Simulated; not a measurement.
# SrSnHGa, r2SCAN: a self-consistent calculation at fixed positions

Program: an electronic-structure code (development build), plane waves with its own PAW datasets. The cell is strained, with displaced atoms. It was generated, and needn't be a real material.

## Input

Lengths are in Å, energies in eV and positions fractional. Keys for the starting density, mixing and convergence are left out.

```yaml
crystal:
  lattice:
    - [4.511392, -0.004874, 0.12108]
    - [-2.259918, 3.961511, -0.079504]
    - [0.14021, -0.025358, 5.114072]
  atoms:
    - { symbol: Sr, position: [0.003491, 0.006822, 0.023316] }
    - { symbol: Sn, position: [0.316997, 0.67165, 0.416682] }
    - { symbol: H, position: [0.678999, 0.327025, 0.959046] }
    - { symbol: Ga, position: [0.627351, 0.294129, 0.585984] }
kpoints:
  mp_grid: { grid: [5, 5, 4], shift: [0.0, 0.0, 0.5] }
magnetization:
  spin_polarized: false
scf:
  occupations: { method: cold, width: 0.137 }
  lower_state_search: "off"
hamiltonian:
  pseudopotentials: { kind: paw }
  xc: r2scan
basis:
  ecutwfc: 500
```

## Result

- Free energy: -13401.7523 eV per cell, -3350.4381 eV per atom (its zero depends on the PAW datasets)
- Energy extrapolated to zero smearing: -13401.7521 eV per cell
- Valence electrons: 38
- k-points at the start of the run: 50
- Spin: not polarised

Electrons near each atom are the smooth valence density's integral over a sphere (radii in Å: Sr 1.40, Sn 1.40, H 0.66, Ga 1.40). The spheres may overlap, only waves up to 11 Å⁻¹ are summed, and the values aren't ionic charges.

| Atom | Electrons |
|---|---|
| Sr 1 | 8.00 |
| Sn 2 | 12.36 |
| H 3 | 0.62 |
| Ga 4 | 11.97 |

Long-wave Fourier components of the smooth valence density, as its integral over the cell times exp(-iG·r), in electrons:

| h k l | d, Å | Re | Im |
|---|---|---|---|
| 0 0 1 | 5.108 | -11.5 | -0.75 |
| 0 1 0 | 3.959 | -2.02 | -2.08 |
| 1 -1 0 | 3.919 | -5.81 | -1.54 |
| 1 0 0 | 3.913 | -5.70 | -1.12 |
| 1 -1 1 | 3.191 | 20.8 | 0.02 |
| 1 0 1 | 3.172 | 5.57 | -0.83 |
| 0 1 -1 | 3.144 | 1.59 | 0.43 |
| 0 1 1 | 3.115 | 18.5 | 0.32 |
| 1 0 -1 | 3.045 | 20.0 | 3.75 |
| 1 -1 -1 | 3.034 | 4.90 | 1.29 |
| 0 0 2 | 2.554 | 11.5 | -2.07 |
| 1 -2 0 | 2.279 | 17.0 | -0.74 |
| 1 1 0 | 2.276 | 16.3 | 3.80 |
| 2 -1 0 | 2.253 | 16.7 | 3.15 |

This state isn't known to be the ground state.
